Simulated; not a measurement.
# I4Zn2, a composed functional: a self-consistent calculation at fixed positions

Program: an electronic-structure code (development build), plane waves with its own PAW datasets. The cell is a crystal's, with a point defect. It was generated, and needn't be a real material. It carries a charge of +1 e.

## Input

Lengths are in Å, energies in eV and positions fractional. Keys for the starting density, mixing and convergence are left out.

```yaml
crystal:
  lattice:
    - [6.227984, 3.488803, 0.050983]
    - [-2.12833, 3.57945, 0.006089]
    - [0.034542, 0.030762, 6.55517]
  atoms:
    - { symbol: I, position: [0.027371, 0.07643, 0.973782] }
    - { symbol: Zn, position: [0.457877, 0.479648, 0.036015] }
    - { symbol: Zn, position: [0.179872, 0.475567, 0.248171] }
    - { symbol: I, position: [0.685633, 0.914516, 0.274755] }
    - { symbol: I, position: [0.293851, 0.008457, 0.662499] }
    - { symbol: I, position: [0.829374, 0.584993, 0.685463] }
kpoints:
  mp_grid: { grid: [3, 4, 3], shift: [0.0, 0.5, 0.5] }
magnetization:
  spin_polarized: false
scf:
  occupations: { method: fermi_dirac }
  lower_state_search: "off"
hamiltonian:
  pseudopotentials: { kind: paw }
  xc:
    exchange: { pbe: { weight: 1.0, kappa: 0.585, mu: 0.2364 } }
    correlation: { pbe: { weight: 1.0, beta: 0.0804 } }
total_charge: 1
basis:
  ecutwfc: 420
```

## Result

- Free energy: -36705.6921 eV per cell, -6117.6153 eV per atom (its zero depends on the PAW datasets)
- Energy extrapolated to zero smearing: -36705.6304 eV per cell
- Valence electrons: 91
- k-points at the start of the run: 18
- Spin: not polarised

Electrons near each atom are the smooth valence density's integral over a sphere (radii in Å: I 1.40, Zn 1.40). The spheres may overlap, only waves up to 11 Å⁻¹ are summed, and the values aren't ionic charges.

| Atom | Electrons |
|---|---|
| I 1 | 14.94 |
| Zn 2 | 10.85 |
| Zn 3 | 10.90 |
| I 4 | 14.89 |
| I 5 | 14.92 |
| I 6 | 14.93 |

Long-wave Fourier components of the smooth valence density, as the integral over the cell of the density times exp(-iG·r), in electrons:

| h k l | d, Å | Re | Im |
|---|---|---|---|
| 1 0 0 | 7.136 | 6.12 | -2.68 |
| 0 0 1 | 6.555 | 9.36 | 0.88 |
| 1 0 1 | 4.862 | 6.83 | 3.34 |
| 1 0 -1 | 4.794 | 0.76 | -13.0 |
| 0 1 0 | 4.163 | 4.47 | 3.69 |
| 1 -1 0 | 3.637 | 16.9 | 2.12 |
| 2 0 0 | 3.568 | -11.2 | 1.13 |
| 1 1 0 | 3.556 | -10.4 | -5.82 |
| 0 1 1 | 3.519 | -2.40 | -5.49 |
| 0 1 -1 | 3.509 | -2.66 | -12.7 |
| 0 0 2 | 3.277 | -13.4 | -15.1 |
| 1 -1 1 | 3.186 | 55.9 | 11.4 |
| 1 -1 -1 | 3.174 | -17.8 | 13.3 |
| 2 0 1 | 3.152 | -0.50 | -4.79 |

This state isn't known to be the ground state.
